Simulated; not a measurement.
# Pt2Si2, PBE: a self-consistent calculation at fixed positions

Program: an electronic-structure code (development build), plane waves with its own PAW datasets. The cell is a crystal's, with a point defect. It was generated, and needn't be a real material.

## Input

Lengths are in Å, energies in eV and positions fractional. Keys for the starting density, mixing and convergence are left out.

```yaml
crystal:
  lattice:
    - [-0.043653, 4.090466, 0.029145]
    - [4.202585, -0.043653, -0.003703]
    - [2.083897, 1.98853, -4.973556]
  atoms:
    - { symbol: Pt, position: [0.759937, 0.247517, 0.484834] }
    - { symbol: Pt, position: [0.257459, 0.758296, 0.493542] }
    - { symbol: Si, position: [0.380443, 0.382233, 0.239324] }
    - { symbol: Si, position: [0.626228, 0.65026, 0.735568] }
kpoints:
  mp_grid: { grid: [5, 5, 4], shift: [0.0, 0.0, 0.5] }
magnetization:
  spin_polarized: false
scf:
  occupations: { method: gaussian, width: 0.1096 }
  lower_state_search: "off"
hamiltonian:
  pseudopotentials: { kind: paw }
  xc: pbe
basis:
  ecutwfc: 420
```

## Result

- Free energy: -26319.0643 eV per cell, -6579.7661 eV per atom (its zero depends on the PAW datasets)
- Energy extrapolated to zero smearing: -26319.0588 eV per cell
- Valence electrons: 44
- k-points at the start of the run: 50
- Spin: not polarised

Electrons near each atom are the smooth valence density's integral over a sphere (radii in Å: Pt 1.40, Si 1.40). The spheres may overlap, only waves up to 11 Å⁻¹ are summed, and the values aren't ionic charges.

| Atom | Electrons |
|---|---|
| Pt 1 | 17.18 |
| Pt 2 | 17.17 |
| Si 3 | 3.68 |
| Si 4 | 3.74 |

Long-wave Fourier components of the smooth valence density, as its integral over the cell times exp(-iG·r), in electrons:

| h k l | d, Å | Re | Im |
|---|---|---|---|
| 0 0 1 | 4.986 | -29.5 | -2.01 |
| 0 1 1 | 3.874 | -4.26 | -0.02 |
| 0 1 0 | 3.870 | -1.45 | 0.22 |
| 1 0 0 | 3.803 | -2.26 | 0.04 |
| 1 0 1 | 3.765 | -1.79 | -0.13 |
| 1 -1 0 | 2.962 | -19.4 | 0.98 |
| 1 1 1 | 2.900 | -19.1 | 0.01 |
| 0 1 2 | 2.609 | 2.59 | 0.24 |
| 0 1 -1 | 2.605 | 0.86 | -0.18 |
| 1 0 -1 | 2.597 | 0.25 | 0.00 |
| 1 0 2 | 2.562 | 0.00 | 0.05 |
| 1 -1 -1 | 2.559 | 18.2 | -1.92 |
| 1 -1 1 | 2.534 | 17.9 | 0.53 |
| 1 1 0 | 2.517 | 17.8 | -1.29 |

This state isn't known to be the ground state.
